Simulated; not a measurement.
# B4Co4Nd2, PBE +U: a self-consistent calculation at fixed positions

Program: an electronic-structure code (development build), plane waves with its own PAW datasets. The cell matches entry 1510998 of the Crystallography Open Database, at 1.002 times its volume per atom.

## Input

Lengths are in Å, energies in eV and positions fractional. Keys for the starting density, mixing and convergence are left out.

```yaml
crystal:
  lattice:
    - [-3.68330495, 3.68330495, 9.9542292]
    - [1.84165248, -1.84165248, 4.9771146]
    - [1.84165248, 1.84165248, -4.9771146]
  atoms:
    - { symbol: B, position: [0.1875, 0.375, 0.0] }
    - { symbol: B, position: [0.6875, 0.375, 0.0] }
    - { symbol: B, position: [0.3125, 0.625, 0.0] }
    - { symbol: B, position: [0.8125, 0.625, 0.0] }
    - { symbol: Co, position: [0.375, 0.25, 0.5] }
    - { symbol: Co, position: [0.875, 0.25, 0.5] }
    - { symbol: Co, position: [0.125, 0.75, 0.5] }
    - { symbol: Co, position: [0.625, 0.75, 0.5] }
    - { symbol: Nd, position: [0.0, 0.0, 0.0] }
    - { symbol: Nd, position: [0.5, 0.0, 0.0] }
kpoints:
  mp_grid: { grid: [3, 5, 7], shift: [0.0, 0.5, 0.0] }
magnetization:
  spin_polarized: true
scf:
  occupations: { method: fermi_dirac }
hamiltonian:
  pseudopotentials: { kind: paw }
  xc: pbe
  hubbard:
    projectors: all-electron-ortho-atomic
    sites:
      - { species: Co, l: d, u_eff: 6.8 }
      - { species: Nd, l: f, u_eff: 2.18 }
basis:
  ecutwfc: 420
```

## Result

- Free energy: -35775.8871 eV per cell, -3577.5887 eV per atom (its zero depends on the PAW datasets)
- Energy extrapolated to zero smearing: -35775.7731 eV per cell
- Valence electrons: 108
- k-points at the start of the run: 53 (the crystal's symmetry wasn't imposed)
- Spin: collinear
- Total spin moment of the cell: about 6.5 μB

Electrons near each atom are the smooth valence density's integral over a sphere (radii in Å: B 1.15, Co 1.39, Nd 1.40). The spheres may overlap, only waves up to 11 Å⁻¹ are summed, and the values aren't ionic charges. The spin moments are the program's own, from other spheres that don't overlap.

| Atom | Electrons | Spin moment, μB |
|---|---|---|
| B 1 | 2.63 | 0.01 |
| B 2 | 2.63 | 0.00 |
| B 3 | 2.63 | 0.01 |
| B 4 | 2.63 | 0.00 |
| Co 5 | 16.86 | -1.82 |
| Co 6 | 16.86 | -1.82 |
| Co 7 | 16.86 | 1.84 |
| Co 8 | 16.86 | 1.84 |
| Nd 9 | 11.61 | 3.02 |
| Nd 10 | 11.61 | 3.03 |

Long-wave Fourier components of the smooth valence density, as its integral over the cell times exp(-iG·r), in electrons:

| h k l | d, Å | Re | Im |
|---|---|---|---|
| 2 1 -1 | 4.977 | -39.7 | 0.00 |
| 0 1 0 | 3.454 | 10.6 | -0.01 |
| 2 0 -1 | 3.454 | 10.6 | -0.01 |
| 0 1 -1 | 3.454 | 10.6 | 0.01 |
| 2 0 0 | 3.454 | 10.6 | 0.01 |
| 0 0 1 | 2.604 | -31.7 | 0.00 |
| 2 -1 0 | 2.604 | -31.7 | 0.00 |
| 4 2 -2 | 2.489 | 51.1 | 0.00 |
| 2 2 -1 | 2.465 | 12.3 | -0.01 |
| 4 1 -2 | 2.465 | 12.3 | -0.01 |
| 2 2 -2 | 2.465 | 12.3 | 0.01 |
| 4 1 -1 | 2.465 | 12.2 | 0.01 |
| 2 1 -2 | 2.308 | 51.5 | 0.00 |
| 2 1 0 | 2.308 | 51.5 | 0.00 |

This state isn't known to be the ground state. An open f shell has many self-consistent states, and a run often ends in a higher one.
